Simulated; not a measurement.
# CuAs, PBE: a self-consistent calculation at fixed positions

Program: an electronic-structure code (development build), plane waves with its own PAW datasets. The cell is a known structure type with other elements put in, at an estimated volume. It was generated, and needn't be a real material.

## Input

Lengths are in Å, energies in eV and positions fractional. Keys for the starting density, mixing and convergence are left out.

```yaml
crystal:
  lattice:
    - [0.0, 2.69357476, 2.69357476]
    - [2.69357476, 0.0, 2.69357476]
    - [2.69357476, 2.69357476, 0.0]
  atoms:
    - { symbol: Cu, position: [0.0, 0.0, 0.0], spin: 1.0 }
    - { symbol: As, position: [0.25, 0.25, 0.25] }
kpoints:
  mp_grid: { grid: [6, 6, 6], shift: [0.0, 0.0, 0.0] }
magnetization:
  spin_polarized: true
scf:
  occupations: { method: fermi_dirac, width: 0.0518 }
hamiltonian:
  pseudopotentials: { kind: paw }
  xc: pbe
basis:
  ecutwfc: 420
```

## Result

- Free energy: -11480.7100 eV per cell, -5740.3550 eV per atom (its zero depends on the PAW datasets)
- Energy extrapolated to zero smearing: -11480.7040 eV per cell
- Valence electrons: 34
- k-points at the start of the run: 16
- Spin: collinear, with every site's spin moment under 0.01 μB

Electrons near each atom are the smooth valence density's integral over a sphere (radii in Å: Cu 1.40, As 1.40). The spheres may overlap, only waves up to 11 Å⁻¹ are summed, and the values aren't ionic charges.

| Atom | Electrons |
|---|---|
| Cu 1 | 18.85 |
| As 2 | 14.14 |

Long-wave Fourier components of the smooth valence density, as its integral over the cell times exp(-iG·r), in electrons:

| h k l | d, Å | Re | Im |
|---|---|---|---|
| 0 0 1 | 3.110 | 14.7 | -10.2 |
| 0 1 0 | 3.110 | 14.7 | -10.2 |
| 1 0 0 | 3.110 | 14.7 | -10.2 |
| 1 1 1 | 3.110 | 14.7 | 10.2 |
| 0 1 1 | 2.694 | 4.48 | 0.00 |
| 1 0 1 | 2.694 | 4.48 | 0.00 |
| 1 1 0 | 2.694 | 4.48 | 0.00 |
| 0 1 -1 | 1.905 | 17.7 | 0.00 |
| 1 0 -1 | 1.905 | 17.7 | 0.00 |
| 1 1 2 | 1.905 | 17.7 | 0.00 |
| 1 2 1 | 1.905 | 17.7 | 0.00 |
| 1 -1 0 | 1.905 | 17.7 | 0.00 |
| 2 1 1 | 1.905 | 17.7 | 0.00 |
| 0 1 2 | 1.624 | 9.34 | 5.62 |

This state isn't known to be the ground state.
